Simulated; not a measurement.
# LiV, PBE: a self-consistent calculation at fixed positions

Program: an electronic-structure code (development build), plane waves with its own PAW datasets. The cell is a known structure type with other elements put in, at an estimated volume. It was generated, and needn't be a real material.

## Input

Lengths are in Å, energies in eV and positions fractional. Keys for the starting density, mixing and convergence are left out.

```yaml
crystal:
  lattice:
    - [0.0, 2.385389, 2.385389]
    - [2.385389, 0.0, 2.385389]
    - [2.385389, 2.385389, 0.0]
  atoms:
    - { symbol: Li, position: [0.5, 0.5, 0.5] }
    - { symbol: V, position: [0.0, 0.0, 0.0] }
kpoints:
  mp_grid: { grid: [6, 6, 6], shift: [0.0, 0.0, 0.0] }
magnetization:
  spin_polarized: false
scf:
  occupations: { method: fermi_dirac, width: 0.0145 }
  lower_state_search: "off"
hamiltonian:
  pseudopotentials: { kind: paw }
  xc: pbe
basis:
  ecutwfc: 420
```

## Result

- Free energy: -3114.3652 eV per cell, -1557.1826 eV per atom (its zero depends on the PAW datasets)
- Energy extrapolated to zero smearing: -3114.3638 eV per cell
- Valence electrons: 16
- k-points at the start of the run: 16
- Spin: not polarised

Electrons near each atom are the smooth valence density's integral over a sphere (radii in Å: Li 1.40, V 1.40). The spheres may overlap, only waves up to 11 Å⁻¹ are summed, and the values aren't ionic charges.

| Atom | Electrons |
|---|---|
| Li 1 | 3.54 |
| V 2 | 11.87 |

Long-wave Fourier components of the smooth valence density, as its integral over the cell times exp(-iG·r), in electrons:

| h k l | d, Å | Re | Im |
|---|---|---|---|
| 0 1 0 | 2.754 | 5.96 | 0.00 |
| 1 0 0 | 2.754 | 5.96 | 0.00 |
| 1 1 1 | 2.754 | 5.96 | 0.00 |
| 0 0 1 | 2.754 | 5.96 | 0.00 |
| 0 1 1 | 2.385 | 8.40 | 0.00 |
| 1 0 1 | 2.385 | 8.40 | 0.00 |
| 1 1 0 | 2.385 | 8.40 | 0.00 |
| 1 -1 0 | 1.687 | 5.96 | 0.00 |
| 1 2 1 | 1.687 | 5.96 | 0.00 |
| 2 1 1 | 1.687 | 5.96 | 0.00 |
| 0 1 -1 | 1.687 | 5.96 | 0.00 |
| 1 0 -1 | 1.687 | 5.96 | 0.00 |
| 1 1 2 | 1.687 | 5.96 | 0.00 |
| 0 2 1 | 1.438 | 2.32 | 0.00 |

This state isn't known to be the ground state.
